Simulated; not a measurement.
# ScSb, PBE: a self-consistent calculation at fixed positions

Program: an electronic-structure code (development build), plane waves with its own PAW datasets. The cell is a crystal's, with a point defect. It was generated, and needn't be a real material.

## Input

Lengths are in Å, energies in eV and positions fractional. Keys for the starting density, mixing and convergence are left out.

```yaml
crystal:
  lattice:
    - [-0.068683, 3.051225, 3.117122]
    - [3.138931, -0.064606, 3.113045]
    - [3.218108, 3.126325, -0.143783]
  atoms:
    - { symbol: Sc, position: [0.98659, 0.002244, 0.002352] }
    - { symbol: Sb, position: [0.275374, 0.24622, 0.227581] }
kpoints:
  mp_grid: { grid: [5, 5, 5], shift: [0.0, 0.5, 0.0] }
magnetization:
  spin_polarized: false
scf:
  occupations: { method: fermi_dirac }
  lower_state_search: "off"
hamiltonian:
  pseudopotentials: { kind: paw }
  xc: pbe
basis:
  ecutwfc: 420
```

## Result

- Free energy: -8620.9163 eV per cell, -4310.4582 eV per atom (its zero depends on the PAW datasets)
- Energy extrapolated to zero smearing: -8620.9160 eV per cell
- Valence electrons: 26
- k-points at the start of the run: 63
- Spin: not polarised

Electrons near each atom are the smooth valence density's integral over a sphere (radii in Å: Sc 1.40, Sb 1.40). The spheres may overlap, only waves up to 11 Å⁻¹ are summed, and the values aren't ionic charges.

| Atom | Electrons |
|---|---|
| Sc 1 | 9.58 |
| Sb 2 | 13.43 |

Long-wave Fourier components of the smooth valence density, as the integral over the cell of the density times exp(-iG·r), in electrons:

| h k l | d, Å | Re | Im |
|---|---|---|---|
| 0 0 1 | 3.777 | 8.90 | -10.7 |
| 1 0 0 | 3.659 | 5.53 | -9.67 |
| 0 1 0 | 3.657 | 7.48 | -10.5 |
| 1 1 1 | 3.557 | 7.03 | 10.6 |
| 0 1 1 | 3.210 | -2.66 | -1.76 |
| 1 1 0 | 3.182 | -2.69 | 1.73 |
| 1 0 1 | 3.119 | -2.71 | 0.60 |
| 1 0 -1 | 2.314 | 11.5 | -1.56 |
| 0 1 -1 | 2.278 | 11.6 | -0.80 |
| 1 1 2 | 2.239 | 11.4 | 1.18 |
| 1 -1 0 | 2.235 | 11.2 | -0.74 |
| 1 2 1 | 2.210 | 11.2 | 0.39 |
| 2 1 1 | 2.180 | 10.9 | -0.34 |
| 1 1 -1 | 1.966 | 2.44 | -5.06 |

This state isn't known to be the ground state.
